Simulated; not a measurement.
# Mo2O2Br2, r2SCAN: a self-consistent calculation at fixed positions

Program: an electronic-structure code (development build), plane waves with its own PAW datasets. The cell is a known structure type with other elements put in, then strained and with its atoms displaced. It was generated, and needn't be a real material.

## Input

Lengths are in Å, energies in eV and positions fractional. Keys for the starting density, mixing and convergence are left out.

```yaml
crystal:
  lattice:
    - [3.85362, 0.106962, -0.061377]
    - [0.089491, 3.455312, -0.083532]
    - [-0.132827, -0.216066, 8.328829]
  atoms:
    - { symbol: Mo, position: [0.238991, 0.28076, 0.11358] }
    - { symbol: Mo, position: [0.754258, 0.7554, 0.897472] }
    - { symbol: O, position: [0.208382, 0.726543, 0.982998] }
    - { symbol: O, position: [0.737237, 0.251442, 0.021676] }
    - { symbol: Br, position: [0.248702, 0.734784, 0.32479] }
    - { symbol: Br, position: [0.777219, 0.299078, 0.694718] }
kpoints:
  mp_grid: { grid: [5, 5, 2], shift: [0.0, 0.0, 0.5] }
magnetization:
  spin_polarized: false
scf:
  occupations: { method: fermi_dirac, width: 0.1008 }
  lower_state_search: "off"
hamiltonian:
  pseudopotentials: { kind: paw }
  xc: r2scan
total_charge: -2
basis:
  ecutwfc: 500
```

## Result

- Free energy: -16634.5257 eV per cell, -2772.4209 eV per atom (its zero depends on the PAW datasets)
- Energy extrapolated to zero smearing: -16634.4237 eV per cell
- Valence electrons: 56
- k-points at the start of the run: 25
- Spin: not polarised

Electrons near each atom are the smooth valence density's integral over a sphere (radii in Å: Mo 1.40, O 0.95, Br 1.40). The spheres may overlap, only waves up to 11 Å⁻¹ are summed, and the values aren't ionic charges.

| Atom | Electrons |
|---|---|
| Mo 1 | 13.50 |
| Mo 2 | 13.75 |
| O 3 | 5.98 |
| O 4 | 5.95 |
| Br 5 | 6.53 |
| Br 6 | 6.60 |

Long-wave Fourier components of the smooth valence density, as its integral over the cell times exp(-iG·r), in electrons:

| h k l | d, Å | Re | Im |
|---|---|---|---|
| 0 0 1 | 8.318 | 26.5 | -0.57 |
| 0 0 2 | 4.159 | 8.14 | 0.14 |
| 1 0 0 | 3.848 | 2.55 | 0.14 |
| 1 0 -1 | 3.533 | 18.2 | 0.47 |
| 1 0 1 | 3.454 | -15.3 | 1.47 |
| 0 1 0 | 3.448 | -3.62 | 0.27 |
| 0 1 -1 | 3.242 | 4.52 | -0.47 |
| 0 1 1 | 3.132 | -6.98 | 0.55 |
| 1 0 -2 | 2.868 | 9.15 | 0.86 |
| 1 0 2 | 2.783 | -7.97 | 0.41 |
| 0 0 3 | 2.773 | 6.06 | -0.56 |
| 0 1 -2 | 2.721 | 18.9 | -0.39 |
| 1 1 0 | 2.638 | -1.62 | 2.44 |
| 0 1 2 | 2.593 | -17.9 | 2.84 |

This state isn't known to be the ground state.
